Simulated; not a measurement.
# Pt2Si2Tm, PBE: a self-consistent calculation at fixed positions

Program: an electronic-structure code (development build), plane waves with its own PAW datasets. The cell is strained, with displaced atoms. It was generated, and needn't be a real material.

## Input

Lengths are in Å, energies in eV and positions fractional. Keys for the starting density, mixing and convergence are left out.

```yaml
crystal:
  lattice:
    - [-0.003983, 4.057338, 0.006498]
    - [4.066954, -0.003983, -0.037242]
    - [2.076051, 2.018901, -4.858483]
  atoms:
    - { symbol: Pt, position: [0.724907, 0.228598, 0.487544] }
    - { symbol: Pt, position: [0.272633, 0.755694, 0.478059] }
    - { symbol: Si, position: [0.343212, 0.369069, 0.276179] }
    - { symbol: Si, position: [0.661715, 0.671063, 0.701658] }
    - { symbol: Tm, position: [0.002633, 0.01553, 0.991312] }
kpoints:
  mp_grid: { grid: [5, 5, 4], shift: [0.0, 0.5, 0.5] }
magnetization:
  spin_polarized: false
scf:
  occupations: { method: fermi_dirac }
  lower_state_search: "off"
hamiltonian:
  pseudopotentials: { kind: paw }
  xc: pbe
basis:
  ecutwfc: 420
```

## Result

- Free energy: -39231.6569 eV per cell, -7846.3314 eV per atom (its zero depends on the PAW datasets)
- Energy extrapolated to zero smearing: -39231.4610 eV per cell
- Valence electrons: 67
- k-points at the start of the run: 50
- Spin: not polarised

Electrons near each atom are the smooth valence density's integral over a sphere (radii in Å: Pt 1.40, Si 1.40, Tm 1.40). The spheres may overlap, only waves up to 11 Å⁻¹ are summed, and the values aren't ionic charges.

| Atom | Electrons |
|---|---|
| Pt 1 | 17.74 |
| Pt 2 | 17.67 |
| Si 3 | 4.49 |
| Si 4 | 4.51 |
| Tm 5 | 20.90 |

Long-wave Fourier components of the smooth valence density, as its integral over the cell times exp(-iG·r), in electrons:

| h k l | d, Å | Re | Im |
|---|---|---|---|
| 0 0 1 | 4.843 | -10.9 | -2.18 |
| 0 1 1 | 3.774 | 13.9 | -0.86 |
| 1 0 0 | 3.747 | 11.9 | -0.29 |
| 1 0 1 | 3.738 | 18.2 | 0.89 |
| 0 1 0 | 3.725 | 17.7 | -1.35 |
| 1 -1 0 | 2.875 | -3.63 | 2.37 |
| 1 1 1 | 2.869 | -2.94 | -4.48 |
| 0 1 2 | 2.551 | 15.8 | 0.28 |
| 1 0 -1 | 2.530 | 18.4 | -1.43 |
| 1 0 2 | 2.522 | 13.5 | 1.07 |
| 0 1 -1 | 2.506 | 12.8 | -2.23 |
| 1 -1 -1 | 2.489 | 31.1 | -2.31 |
| 1 1 2 | 2.480 | 30.5 | 4.67 |
| 1 1 0 | 2.457 | 30.3 | -0.48 |

This state isn't known to be the ground state.
